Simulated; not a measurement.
# Ir4Si4, a composed functional +U: a self-consistent calculation at fixed positions

Program: an electronic-structure code (development build), plane waves with its own PAW datasets. The cell is a known structure type with other elements put in, at an estimated volume. It was generated, and needn't be a real material.

## Input

Lengths are in Å, energies in eV and positions fractional. Keys for the starting density, mixing and convergence are left out.

```yaml
crystal:
  lattice:
    - [4.703624, 0.0, 0.0]
    - [0.0, 4.68312, 0.0]
    - [2.223211, 0.0, 5.103668]
  atoms:
    - { symbol: Ir, position: [0.2, 0.8501, 0.1006] }
    - { symbol: Ir, position: [0.3, 0.3501, 0.3994] }
    - { symbol: Ir, position: [0.8, 0.1499, 0.8994] }
    - { symbol: Ir, position: [0.7, 0.6499, 0.6006] }
    - { symbol: Si, position: [0.197, 0.862, 0.606] }
    - { symbol: Si, position: [0.303, 0.362, 0.894] }
    - { symbol: Si, position: [0.803, 0.138, 0.394] }
    - { symbol: Si, position: [0.697, 0.638, 0.106] }
kpoints:
  mp_grid: { grid: [4, 4, 4], shift: [0.0, 0.5, 0.5] }
magnetization:
  spin_polarized: false
scf:
  occupations: { method: fermi_dirac }
  lower_state_search: "off"
hamiltonian:
  pseudopotentials: { kind: paw }
  xc: { exchange: r2scan, correlation: pbe }
  hubbard:
    projectors: all-electron-ortho-atomic
    sites: [{ species: Ir, l: d, u: 2.17, j: 0.91 }]
basis:
  ecutwfc: 500
```

## Result

- Free energy: -50343.1185 eV per cell, -6292.8898 eV per atom (its zero depends on the PAW datasets)
- Energy extrapolated to zero smearing: -50343.1124 eV per cell
- Valence electrons: 84
- k-points at the start of the run: 16
- Spin: not polarised

Electrons near each atom are the smooth valence density's integral over a sphere (radii in Å: Ir 1.40, Si 1.40). The spheres may overlap, only waves up to 11 Å⁻¹ are summed, and the values aren't ionic charges.

| Atom | Electrons |
|---|---|
| Ir 1 | 16.27 |
| Ir 2 | 16.27 |
| Ir 3 | 16.27 |
| Ir 4 | 16.27 |
| Si 5 | 3.75 |
| Si 6 | 3.75 |
| Si 7 | 3.75 |
| Si 8 | 3.75 |

Eigenvalues of the Hubbard occupation matrices (for one spin):

- Ir 1 5d: 0.77 0.79 0.82 0.84 0.86
- Ir 2 5d: 0.77 0.79 0.82 0.84 0.86
- Ir 3 5d: 0.77 0.79 0.82 0.84 0.86
- Ir 4 5d: 0.77 0.79 0.82 0.84 0.86

Long-wave Fourier components of the smooth valence density, as the integral over the cell of the density times exp(-iG·r), in electrons:

| h k l | d, Å | Re | Im |
|---|---|---|---|
| 1 0 1 | 4.231 | -13.4 | 0.00 |
| 0 1 1 | 3.451 | 18.5 | 0.00 |
| 0 1 -1 | 3.451 | 18.5 | 0.00 |
| 1 1 0 | 3.172 | 8.76 | 0.00 |
| 1 -1 0 | 3.172 | 8.76 | 0.00 |
| 1 1 1 | 3.139 | 28.8 | 0.00 |
| 1 -1 1 | 3.139 | -28.8 | 0.00 |
| 1 0 -1 | 2.790 | 27.5 | 0.00 |
| 0 0 2 | 2.552 | 10.6 | 0.00 |
| 1 1 -1 | 2.397 | 13.9 | 0.00 |
| 1 -1 -1 | 2.397 | -13.9 | 0.00 |
| 1 1 2 | 2.355 | -15.1 | 0.00 |
| 1 -1 2 | 2.355 | -15.1 | 0.00 |
| 0 2 0 | 2.342 | -9.27 | 0.00 |

This state isn't known to be the ground state.
